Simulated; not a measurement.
# Sc2B4, PBE: a self-consistent calculation at fixed positions

Program: an electronic-structure code (development build), plane waves with its own PAW datasets. The cell is strained, with displaced atoms. It was generated, and needn't be a real material.

## Input

Lengths are in Å, energies in eV and positions fractional. Keys for the starting density, mixing and convergence are left out.

```yaml
crystal:
  lattice:
    - [4.68665, 2.705859, -0.001876]
    - [-1.558045, 2.698634, 0.004807]
    - [-0.003734, 0.004047, 3.485146]
  atoms:
    - { symbol: Sc, position: [0.00366, 0.011017, 0.007252] }
    - { symbol: Sc, position: [0.520686, 0.441449, 0.036104] }
    - { symbol: B, position: [0.149597, 0.471669, 0.488259] }
    - { symbol: B, position: [0.666948, 0.943362, 0.523476] }
    - { symbol: B, position: [0.33495, 0.004139, 0.569278] }
    - { symbol: B, position: [0.840572, 0.524402, 0.457265] }
kpoints:
  mp_grid: { grid: [4, 6, 5], shift: [0.0, 0.0, 0.0] }
magnetization:
  spin_polarized: false
scf:
  occupations: { method: fermi_dirac }
  lower_state_search: "off"
hamiltonian:
  pseudopotentials: { kind: paw }
  xc: pbe
basis:
  ecutwfc: 420
```

## Result

- Free energy: -4899.1127 eV per cell, -816.5188 eV per atom (its zero depends on the PAW datasets)
- Energy extrapolated to zero smearing: -4899.0770 eV per cell
- Valence electrons: 34
- k-points at the start of the run: 62
- Spin: not polarised

Electrons near each atom are the smooth valence density's integral over a sphere (radii in Å: Sc 1.40, B 1.15). The spheres may overlap, only waves up to 11 Å⁻¹ are summed, and the values aren't ionic charges.

| Atom | Electrons |
|---|---|
| Sc 1 | 10.07 |
| Sc 2 | 10.02 |
| B 3 | 3.22 |
| B 4 | 3.27 |
| B 5 | 3.12 |
| B 6 | 3.40 |

Long-wave Fourier components of the smooth valence density, as its integral over the cell times exp(-iG·r), in electrons:

| h k l | d, Å | Re | Im |
|---|---|---|---|
| 1 0 0 | 5.412 | 0.38 | 1.07 |
| 0 0 1 | 3.485 | 7.49 | -1.58 |
| 0 1 0 | 3.116 | 0.37 | -2.36 |
| 1 0 -1 | 2.931 | -0.79 | 0.04 |
| 1 0 1 | 2.929 | 0.74 | 0.95 |
| 2 0 0 | 2.706 | 9.31 | -1.80 |
| 1 1 0 | 2.700 | 8.05 | 0.49 |
| 1 -1 0 | 2.700 | 9.08 | -2.40 |
| 0 1 1 | 2.326 | 0.13 | -0.69 |
| 0 1 -1 | 2.319 | 0.99 | -3.95 |
| 2 0 -1 | 2.138 | 10.0 | 0.05 |
| 1 -1 -1 | 2.138 | 9.61 | -0.86 |
| 1 1 1 | 2.137 | 10.7 | -0.51 |
| 2 0 1 | 2.137 | 9.39 | -2.47 |

This state isn't known to be the ground state.
